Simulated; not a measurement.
# K4FBr2, a composed functional: a self-consistent calculation at fixed positions

Program: an electronic-structure code (development build), plane waves with its own PAW datasets. The cell is a known structure type with other elements put in, then strained and with its atoms displaced. It was generated, and needn't be a real material.

## Input

Lengths are in Å, energies in eV and positions fractional. Keys for the starting density, mixing and convergence are left out.

```yaml
crystal:
  lattice:
    - [-0.083027, 5.315597, 0.070141]
    - [5.18808, -0.083027, -0.140691]
    - [2.778493, 2.503629, -8.603517]
  atoms:
    - { symbol: K, position: [0.509451, 0.019126, 0.004576] }
    - { symbol: K, position: [0.011817, 0.495913, 0.001655] }
    - { symbol: K, position: [0.150187, 0.148912, 0.693156] }
    - { symbol: K, position: [0.856654, 0.842815, 0.30902] }
    - { symbol: F, position: [0.99815, 0.022587, 0.998115] }
    - { symbol: Br, position: [0.337859, 0.337485, 0.300397] }
    - { symbol: Br, position: [0.624484, 0.656479, 0.70965] }
kpoints:
  mp_grid: { grid: [4, 4, 2], shift: [0.0, 0.0, 0.0] }
magnetization:
  spin_polarized: false
scf:
  occupations: { method: fermi_dirac }
  lower_state_search: "off"
hamiltonian:
  pseudopotentials: { kind: paw }
  xc: { exchange: r2scan, correlation: pbe }
basis:
  ecutwfc: 500
```

## Result

- Free energy: -12574.1620 eV per cell, -1796.3089 eV per atom (its zero depends on the PAW datasets)
- Energy extrapolated to zero smearing: -12574.1440 eV per cell
- Valence electrons: 57
- k-points at the start of the run: 20
- Spin: not polarised

Electrons near each atom are the smooth valence density's integral over a sphere (radii in Å: K 1.40, F 0.96, Br 1.40). The spheres may overlap, only waves up to 11 Å⁻¹ are summed, and the values aren't ionic charges.

| Atom | Electrons |
|---|---|
| K 1 | 7.84 |
| K 2 | 7.86 |
| K 3 | 7.82 |
| K 4 | 7.82 |
| F 5 | 6.75 |
| Br 6 | 6.09 |
| Br 7 | 6.09 |

Long-wave Fourier components of the smooth valence density, as its integral over the cell times exp(-iG·r), in electrons:

| h k l | d, Å | Re | Im |
|---|---|---|---|
| 0 0 1 | 8.557 | 13.7 | -0.08 |
| 1 0 0 | 5.110 | 8.45 | -0.99 |
| 1 0 1 | 5.038 | 7.86 | -0.56 |
| 0 1 1 | 5.033 | 7.31 | -1.75 |
| 0 1 0 | 4.887 | 8.69 | -1.84 |
| 0 0 2 | 4.279 | 1.82 | 0.28 |
| 0 1 2 | 3.940 | 2.01 | -2.34 |
| 1 0 -1 | 3.937 | 2.37 | 1.17 |
| 1 0 2 | 3.840 | 2.29 | 1.21 |
| 1 -1 0 | 3.767 | 14.2 | 1.43 |
| 0 1 -1 | 3.738 | 2.31 | -1.68 |
| 1 1 1 | 3.654 | 14.0 | 1.64 |
| 1 -1 -1 | 3.522 | -10.3 | 0.82 |
| 1 1 2 | 3.385 | -11.1 | 0.98 |

This state isn't known to be the ground state.
